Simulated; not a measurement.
# PbTiO3, r2SCAN: a self-consistent calculation at fixed positions

Program: an electronic-structure code (development build), plane waves with its own PAW datasets. The cell matches entry 2107527 of the Crystallography Open Database, at 0.989 times its volume per atom.

## Input

Lengths are in Å, energies in eV and positions fractional. Keys for the starting density, mixing and convergence are left out.

```yaml
crystal:
  lattice:
    - [3.93312395, 0.0, 0.0]
    - [0.0, 3.93312395, 0.0]
    - [0.0, 0.0, 4.0117386]
  atoms:
    - { symbol: Pb, position: [0.0, 0.0, 0.0] }
    - { symbol: Ti, position: [0.5, 0.5, 0.523] }
    - { symbol: O, position: [0.5, 0.5, 0.066] }
    - { symbol: O, position: [0.5, 0.0, 0.567] }
    - { symbol: O, position: [0.0, 0.5, 0.567] }
kpoints:
  mp_grid: { grid: [5, 5, 5], shift: [0.0, 0.0, 0.5] }
magnetization:
  spin_polarized: false
scf:
  occupations: { method: fermi_dirac }
  lower_state_search: "off"
hamiltonian:
  pseudopotentials: { kind: paw }
  xc: r2scan
basis:
  ecutwfc: 500
```

## Result

- Free energy: -16135.8267 eV per cell, -3227.1653 eV per atom (its zero depends on the PAW datasets)
- Energy extrapolated to zero smearing: -16135.8267 eV per cell
- Valence electrons: 44
- k-points at the start of the run: 18
- Spin: not polarised

Electrons near each atom are the smooth valence density's integral over a sphere (radii in Å: Pb 1.40, Ti 1.40, O 0.95). The spheres may overlap, only waves up to 11 Å⁻¹ are summed, and the values aren't ionic charges.

| Atom | Electrons |
|---|---|
| Pb 1 | 11.78 |
| Ti 2 | 11.89 |
| O 3 | 5.73 |
| O 4 | 5.74 |
| O 5 | 5.74 |

Long-wave Fourier components of the smooth valence density, as its integral over the cell times exp(-iG·r), in electrons:

| h k l | d, Å | Re | Im |
|---|---|---|---|
| 0 0 1 | 4.012 | -3.81 | 3.33 |
| 0 1 0 | 3.933 | -4.34 | 0.00 |
| 1 0 0 | 3.933 | -4.34 | 0.00 |
| 0 1 1 | 2.808 | 9.69 | 0.77 |
| 0 1 -1 | 2.808 | 9.69 | -0.77 |
| 1 0 1 | 2.808 | 9.69 | 0.77 |
| 1 0 -1 | 2.808 | 9.69 | -0.77 |
| 1 1 0 | 2.781 | 9.27 | 0.00 |
| 1 -1 0 | 2.781 | 9.27 | 0.00 |
| 1 1 1 | 2.286 | 9.71 | -3.64 |
| 1 1 -1 | 2.286 | 9.71 | 3.64 |
| 1 -1 1 | 2.286 | 9.71 | -3.64 |
| 1 -1 -1 | 2.286 | 9.71 | 3.64 |
| 0 0 2 | 2.006 | 15.0 | -8.24 |

This state isn't known to be the ground state.
